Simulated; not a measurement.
# Zn8, a composed functional: a self-consistent calculation at fixed positions

Program: an electronic-structure code (development build), plane waves with its own PAW datasets. The cell is strained, with displaced atoms. It was generated, and needn't be a real material.

## Input

Lengths are in Å, energies in eV and positions fractional. Keys for the starting density, mixing and convergence are left out.

```yaml
crystal:
  lattice:
    - [3.897042, 2.236426, -0.129123]
    - [-2.634347, 4.535757, 0.019102]
    - [1.161223, 2.198313, 4.866954]
  atoms:
    - { symbol: Zn, position: [0.011902, 0.217461, 0.270504] }
    - { symbol: Zn, position: [0.065259, 0.68318, 0.221973] }
    - { symbol: Zn, position: [0.562278, 0.938249, 0.229851] }
    - { symbol: Zn, position: [0.51636, 0.437047, 0.28268] }
    - { symbol: Zn, position: [0.495228, 0.556006, 0.736599] }
    - { symbol: Zn, position: [0.463708, 0.058402, 0.753095] }
    - { symbol: Zn, position: [0.962661, 0.334126, 0.757488] }
    - { symbol: Zn, position: [0.954492, 0.798112, 0.769373] }
kpoints:
  mp_grid: { grid: [4, 4, 4], shift: [0.0, 0.5, 0.5] }
magnetization:
  spin_polarized: false
scf:
  occupations: { method: fermi_dirac }
  lower_state_search: "off"
hamiltonian:
  pseudopotentials: { kind: paw }
  xc: { exchange: r2scan, correlation: pbesol }
basis:
  ecutwfc: 500
```

## Result

- Free energy: -26644.3159 eV per cell, -3330.5395 eV per atom (its zero depends on the PAW datasets)
- Energy extrapolated to zero smearing: -26644.2842 eV per cell
- Valence electrons: 96
- k-points at the start of the run: 32
- Spin: not polarised

Electrons near each atom are the smooth valence density's integral over a sphere (radii in Å: Zn 1.40). The spheres may overlap, only waves up to 11 Å⁻¹ are summed, and the values aren't ionic charges.

| Atom | Electrons |
|---|---|
| Zn 1 | 11.40 |
| Zn 2 | 11.45 |
| Zn 3 | 11.37 |
| Zn 4 | 11.47 |
| Zn 5 | 11.46 |
| Zn 6 | 11.38 |
| Zn 7 | 11.42 |
| Zn 8 | 11.42 |

Long-wave Fourier components of the smooth valence density, as its integral over the cell times exp(-iG·r), in electrons:

| h k l | d, Å | Re | Im |
|---|---|---|---|
| 0 1 0 | 5.059 | -4.31 | 0.05 |
| 0 0 1 | 4.921 | 0.75 | 0.42 |
| 1 0 0 | 4.174 | -0.46 | 2.64 |
| 0 1 1 | 4.111 | 1.69 | 4.16 |
| 1 0 1 | 3.998 | 0.97 | -0.36 |
| 1 -1 0 | 3.395 | -3.01 | 1.92 |
| 1 1 1 | 3.331 | -0.20 | -0.30 |
| 0 1 -1 | 3.138 | 4.01 | 4.14 |
| 1 1 0 | 3.069 | -2.06 | 1.42 |
| 1 -1 1 | 2.974 | 2.71 | 0.77 |
| 1 0 -1 | 2.723 | 4.74 | 0.46 |
| 1 -1 -1 | 2.644 | -10.3 | -3.32 |
| 1 0 2 | 2.579 | -0.84 | -0.34 |
| 0 2 1 | 2.539 | -0.61 | 2.91 |

This state isn't known to be the ground state.
